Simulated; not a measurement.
# Sc2NdB2, PBE: a self-consistent calculation at fixed positions

Program: an electronic-structure code (development build), plane waves with its own PAW datasets. The cell is a known structure type with other elements put in, then strained and with its atoms displaced. It was generated, and needn't be a real material.

## Input

Lengths are in Å, energies in eV and positions fractional. Keys for the starting density, mixing and convergence are left out.

```yaml
crystal:
  lattice:
    - [0.028078, 4.108907, 0.001613]
    - [4.00732, 0.028078, -0.079479]
    - [2.122042, 2.066375, -5.229529]
  atoms:
    - { symbol: Sc, position: [0.747, 0.242275, 0.503874] }
    - { symbol: Sc, position: [0.298583, 0.774127, 0.477105] }
    - { symbol: Nd, position: [0.034871, 0.94871, 0.000344] }
    - { symbol: B, position: [0.430239, 0.425102, 0.273692] }
    - { symbol: B, position: [0.61202, 0.605218, 0.779108] }
kpoints:
  mp_grid: { grid: [5, 5, 4], shift: [0.0, 0.0, 0.0] }
magnetization:
  spin_polarized: false
scf:
  occupations: { method: fermi_dirac }
  lower_state_search: "off"
hamiltonian:
  pseudopotentials: { kind: paw }
  xc: pbe
basis:
  ecutwfc: 420
```

## Result

- Free energy: -11911.6787 eV per cell, -2382.3357 eV per atom (its zero depends on the PAW datasets)
- Energy extrapolated to zero smearing: -11911.3707 eV per cell
- Valence electrons: 42
- k-points at the start of the run: 51
- Spin: not polarised

Electrons near each atom are the smooth valence density's integral over a sphere (radii in Å: Sc 1.40, Nd 1.40, B 1.15). The spheres may overlap, only waves up to 11 Å⁻¹ are summed, and the values aren't ionic charges.

| Atom | Electrons |
|---|---|
| Sc 1 | 9.97 |
| Sc 2 | 9.97 |
| Nd 3 | 11.54 |
| B 4 | 2.79 |
| B 5 | 2.51 |

Long-wave Fourier components of the smooth valence density, as its integral over the cell times exp(-iG·r), in electrons:

| h k l | d, Å | Re | Im |
|---|---|---|---|
| 0 0 1 | 5.188 | -7.12 | -1.11 |
| 1 0 0 | 3.822 | 2.49 | -1.03 |
| 1 0 1 | 3.818 | 7.45 | -1.30 |
| 0 1 1 | 3.787 | 5.74 | 3.26 |
| 0 1 0 | 3.687 | 6.05 | 2.86 |
| 1 1 1 | 2.888 | -3.58 | 1.27 |
| 1 -1 0 | 2.848 | -4.29 | -2.11 |
| 0 1 2 | 2.671 | 6.32 | 0.81 |
| 1 0 -1 | 2.647 | 9.27 | -1.76 |
| 1 0 2 | 2.644 | 7.12 | -2.11 |
| 0 0 2 | 2.594 | 14.1 | 2.07 |
| 0 1 -1 | 2.567 | 4.13 | 1.86 |
| 1 1 2 | 2.554 | 15.2 | 0.08 |
| 1 -1 -1 | 2.528 | 14.9 | -4.10 |

This state isn't known to be the ground state.
